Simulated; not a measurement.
# Ag4Eu2, PBE: a self-consistent calculation at fixed positions

Program: an electronic-structure code (development build), plane waves with its own PAW datasets. The cell matches entry 1509794 of the Crystallography Open Database, at 0.970 times its volume per atom.

## Input

Lengths are in Å, energies in eV and positions fractional. Keys for the starting density, mixing and convergence are left out.

```yaml
crystal:
  lattice:
    - [-2.36841376, 3.72907613, 4.06614818]
    - [2.36841376, -3.72907613, 4.06614818]
    - [2.36841376, 3.72907613, -4.06614818]
  atoms:
    - { symbol: Ag, position: [0.23, 0.17, 0.06] }
    - { symbol: Ag, position: [0.61, 0.17, 0.44] }
    - { symbol: Ag, position: [0.77, 0.83, 0.94] }
    - { symbol: Ag, position: [0.39, 0.83, 0.56] }
    - { symbol: Eu, position: [0.79, 0.54, 0.25] }
    - { symbol: Eu, position: [0.21, 0.46, 0.75] }
kpoints:
  mp_grid: { grid: [4, 5, 5], shift: [0.0, 0.0, 0.5] }
magnetization:
  spin_polarized: true
scf:
  occupations: { method: fermi_dirac }
hamiltonian:
  pseudopotentials: { kind: paw }
  xc: pbe
basis:
  ecutwfc: 420
```

## Result

- Free energy: -47897.0457 eV per cell, -7982.8410 eV per atom (its zero depends on the PAW datasets)
- Energy extrapolated to zero smearing: -47896.9559 eV per cell
- Valence electrons: 110
- k-points at the start of the run: 51
- Spin: collinear
- Total spin moment of the cell: about 14.1 μB

Electrons near each atom are the smooth valence density's integral over a sphere (radii in Å: Ag 1.40, Eu 1.40). The spheres may overlap, only waves up to 11 Å⁻¹ are summed, and the values aren't ionic charges. The spin moments are the program's own, from other spheres that don't overlap.

| Atom | Electrons | Spin moment, μB |
|---|---|---|
| Ag 1 | 18.14 | 0.00 |
| Ag 2 | 18.14 | 0.00 |
| Ag 3 | 18.14 | 0.00 |
| Ag 4 | 18.14 | 0.00 |
| Eu 5 | 14.76 | 6.79 |
| Eu 6 | 14.76 | 6.79 |

Long-wave Fourier components of the smooth valence density, as its integral over the cell times exp(-iG·r), in electrons:

| h k l | d, Å | Re | Im |
|---|---|---|---|
| 0 1 -1 | 5.497 | 14.6 | 0.00 |
| 1 0 0 | 5.497 | -14.6 | 0.00 |
| 0 1 0 | 4.093 | 5.69 | 0.00 |
| 1 0 -1 | 4.093 | 5.69 | 0.00 |
| 1 1 -1 | 4.066 | -11.1 | 0.00 |
| 1 -1 1 | 3.729 | 19.3 | 0.00 |
| 0 2 -1 | 2.851 | 24.0 | 0.00 |
| 1 1 0 | 2.851 | -24.0 | 0.00 |
| 1 1 -2 | 2.851 | 24.0 | 0.00 |
| 2 0 -1 | 2.851 | -24.0 | 0.00 |
| 0 1 -2 | 2.757 | 34.0 | 0.00 |
| 1 0 1 | 2.757 | 34.0 | 0.00 |
| 1 -2 1 | 2.757 | 34.0 | 0.00 |
| 2 -1 0 | 2.757 | 34.0 | 0.00 |

This state isn't known to be the ground state.
